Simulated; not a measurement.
# Bi6Sr4, a composed functional: a self-consistent calculation at fixed positions

Program: an electronic-structure code (development build), plane waves with its own PAW datasets. The cell is a known structure type with other elements put in, at an estimated volume. It was generated, and needn't be a real material.

## Input

Lengths are in Å, energies in eV and positions fractional. Keys for the starting density, mixing and convergence are left out.

```yaml
crystal:
  lattice:
    - [8.488511, 0.0, 0.0]
    - [0.0, 8.488511, 0.0]
    - [0.0, 0.0, 4.953914]
  atoms:
    - { symbol: Bi, position: [0.3714, 0.8714, 0.5] }
    - { symbol: Bi, position: [0.1286, 0.3714, 0.5] }
    - { symbol: Bi, position: [0.6286, 0.1286, 0.5] }
    - { symbol: Bi, position: [0.8714, 0.6286, 0.5] }
    - { symbol: Bi, position: [0.0, 0.0, 0.5] }
    - { symbol: Bi, position: [0.5, 0.5, 0.5] }
    - { symbol: Sr, position: [0.1734, 0.6734, 0.0] }
    - { symbol: Sr, position: [0.3266, 0.1734, 0.0] }
    - { symbol: Sr, position: [0.8266, 0.3266, 0.0] }
    - { symbol: Sr, position: [0.6734, 0.8266, 0.0] }
kpoints:
  mp_grid: { grid: [2, 2, 4], shift: [0.0, 0.0, 0.0] }
magnetization:
  spin_polarized: false
scf:
  occupations: { method: fermi_dirac }
  lower_state_search: "off"
hamiltonian:
  pseudopotentials: { kind: paw }
  xc: { exchange: { rpbe: 0.85, b88: 0.15 }, correlation: pbe }
basis:
  ecutwfc: 420
```

## Result

- Free energy: -88712.7498 eV per cell, -8871.2750 eV per atom (its zero depends on the PAW datasets)
- Energy extrapolated to zero smearing: -88712.6446 eV per cell
- Valence electrons: 130
- k-points at the start of the run: 9
- Spin: not polarised

Electrons near each atom are the smooth valence density's integral over a sphere (radii in Å: Bi 1.40, Sr 1.40). The spheres may overlap, only waves up to 11 Å⁻¹ are summed, and the values aren't ionic charges.

| Atom | Electrons |
|---|---|
| Bi 1 | 12.93 |
| Bi 2 | 12.93 |
| Bi 3 | 12.93 |
| Bi 4 | 12.93 |
| Bi 5 | 12.78 |
| Bi 6 | 12.78 |
| Sr 7 | 8.00 |
| Sr 8 | 8.00 |
| Sr 9 | 8.00 |
| Sr 10 | 8.00 |

Long-wave Fourier components of the smooth valence density, as its integral over the cell times exp(-iG·r), in electrons:

| h k l | d, Å | Re | Im |
|---|---|---|---|
| 1 1 0 | 6.002 | -5.59 | 0.00 |
| 1 -1 0 | 6.002 | -5.59 | 0.00 |
| 0 0 1 | 4.954 | -41.3 | 0.00 |
| 0 2 0 | 4.244 | 4.80 | 0.00 |
| 2 0 0 | 4.244 | 4.80 | 0.00 |
| 1 1 1 | 3.821 | -5.84 | 0.00 |
| 1 1 -1 | 3.821 | -5.84 | 0.00 |
| 1 -1 1 | 3.821 | -5.84 | 0.00 |
| 1 -1 -1 | 3.821 | -5.84 | 0.00 |
| 1 2 0 | 3.796 | 11.6 | 0.00 |
| 1 -2 0 | 3.796 | -11.6 | 0.00 |
| 2 1 0 | 3.796 | -11.6 | 0.00 |
| 2 -1 0 | 3.796 | 11.6 | 0.00 |
| 0 2 1 | 3.223 | -26.7 | 0.00 |

This state isn't known to be the ground state.
